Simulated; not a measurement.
# C4O4, HSE06: a self-consistent calculation at fixed positions

Program: an electronic-structure code (development build), plane waves with its own PAW datasets. The cell is strained, with displaced atoms. It was generated, and needn't be a real material.

## Input

Lengths are in Å, energies in eV and positions fractional. Keys for the starting density, mixing and convergence are left out.

```yaml
crystal:
  lattice:
    - [5.63087277, 0.04726358, -0.04914775]
    - [0.04726358, 5.67635247, -0.01644567]
    - [-0.04914775, -0.01644567, 5.74014448]
  atoms:
    - { symbol: C, position: [0.95572995, 0.96205178, 0.95953456] }
    - { symbol: C, position: [0.53802333, 0.03983201, 0.45459083] }
    - { symbol: C, position: [0.45458165, 0.54499701, 0.03801306] }
    - { symbol: C, position: [0.03285622, 0.4676938, 0.53193678] }
    - { symbol: O, position: [0.06697442, 0.06426643, 0.06714681] }
    - { symbol: O, position: [0.43588997, 0.93051467, 0.56450279] }
    - { symbol: O, position: [0.5685326, 0.43654643, 0.92803447] }
    - { symbol: O, position: [0.93616074, 0.56431357, 0.43882774] }
kpoints:
  mp_grid: { grid: [2, 2, 2], shift: [0, 0, 0] }
magnetization:
  spin_polarized: false
scf:
  occupations: { method: fermi_dirac }
hamiltonian:
  pseudopotentials: { kind: paw }
  xc: hse06
basis:
  ecutwfc: 420
```

## Result

The hybrid ran on the mesh above. Its free energy and density were then corrected to a 3×3×3 mesh, by adding the change that a PBE run showed between the two meshes.

- Free energy: -3260.9900 eV per cell, -407.6237 eV per atom (its zero depends on the PAW datasets)
- Valence electrons: 40
- k-points at the start of the run: 8
- Spin: not polarised

Electrons near each atom are the smooth valence density's integral over a sphere (radii in Å: C 1.06, O 0.95). The spheres may overlap, only waves up to 11 Å⁻¹ are summed, and the values aren't ionic charges.

| Atom | Electrons |
|---|---|
| C 1 | 5.21 |
| C 2 | 5.10 |
| C 3 | 4.98 |
| C 4 | 6.00 |
| O 5 | 6.18 |
| O 6 | 6.14 |
| O 7 | 6.10 |
| O 8 | 6.47 |

Long-wave Fourier components of the smooth valence density, as its integral over the cell times exp(-iG·r), in electrons:

| h k l | d, Å | Re | Im |
|---|---|---|---|
| 0 0 1 | 5.739 | -0.22 | 0.08 |
| 0 1 0 | 5.676 | -0.10 | 0.37 |
| 1 0 0 | 5.630 | 0.09 | 0.09 |
| 1 0 -1 | 4.054 | 0.23 | 4.55 |
| 0 1 -1 | 4.047 | 0.45 | -4.09 |
| 1 1 0 | 4.031 | -0.07 | -4.65 |
| 0 1 1 | 4.024 | 0.22 | -4.90 |
| 1 0 1 | 3.985 | -0.41 | -4.61 |
| 1 -1 0 | 3.964 | -0.34 | -4.28 |
| 1 1 -1 | 3.324 | 22.8 | -1.16 |
| 1 -1 -1 | 3.274 | 22.5 | 0.83 |
| 1 1 1 | 3.274 | 22.7 | 1.14 |
| 1 -1 1 | 3.249 | 22.8 | -0.47 |
| 0 0 2 | 2.870 | 18.5 | 0.39 |

This state isn't known to be the ground state.
